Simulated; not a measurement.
# YO, PBE: a self-consistent calculation at fixed positions

Program: an electronic-structure code (development build), plane waves with its own PAW datasets. The system is an isolated atom, molecule or cluster in a periodic box.

## Input

Lengths are in Å, energies in eV and positions fractional. Keys for the starting density, mixing and convergence are left out.

```yaml
crystal:
  lattice:
    - [11.867943, 0.0, 0.0]
    - [0.0, 11.549675, 0.0]
    - [0.0, 0.0, 10.077813]
  atoms:
    - { symbol: "Y", position: [0.844533, 0.943587, 0.97488] }
    - { symbol: O, position: [0.070721, 0.930561, 0.995327] }
kpoints:
  mp_grid: { grid: [1, 1, 1], shift: [0.0, 0.0, 0.0] }
magnetization:
  spin_polarized: false
scf:
  occupations: { method: fermi_dirac, width: 0.0299 }
  lower_state_search: "off"
hamiltonian:
  pseudopotentials: { kind: paw }
  xc: pbe
basis:
  ecutwfc: 420
```

## Result

- Free energy: -4409.6302 eV per cell, -2204.8151 eV per atom (its zero depends on the PAW datasets)
- Energy extrapolated to zero smearing: -4409.6036 eV per cell
- Valence electrons: 17
- k-points at the start of the run: 1
- Spin: not polarised

Electrons near each atom are the smooth valence density's integral over a sphere (radii in Å: Y 1.40, O 0.95). The spheres may overlap, only waves up to 11 Å⁻¹ are summed, and the values aren't ionic charges.

| Atom | Electrons |
|---|---|
| Y 1 | 8.58 |
| O 2 | 5.25 |

Long-wave Fourier components of the smooth valence density, as its integral over the cell times exp(-iG·r), in electrons:

| h k l | d, Å | Re | Im |
|---|---|---|---|
| 1 0 0 | 11.868 | 11.3 | 5.29 |
| 0 1 0 | 11.550 | 15.0 | 6.09 |
| 0 0 1 | 10.078 | 15.8 | 1.69 |
| 1 1 0 | 8.277 | 8.44 | 8.88 |
| 1 -1 0 | 8.277 | 11.5 | 0.53 |
| 1 0 1 | 7.682 | 9.50 | 5.68 |
| 1 0 -1 | 7.682 | 11.7 | 3.78 |
| 0 1 1 | 7.593 | 13.4 | 7.20 |
| 0 1 -1 | 7.593 | 14.5 | 4.21 |
| 1 1 1 | 6.396 | 6.72 | 8.67 |
| 1 1 -1 | 6.396 | 9.33 | 7.68 |
| 1 -1 1 | 6.396 | 10.1 | 1.49 |
| 1 -1 -1 | 6.396 | 11.4 | -0.91 |
| 2 0 0 | 5.934 | 0.72 | 3.01 |

This state isn't known to be the ground state.
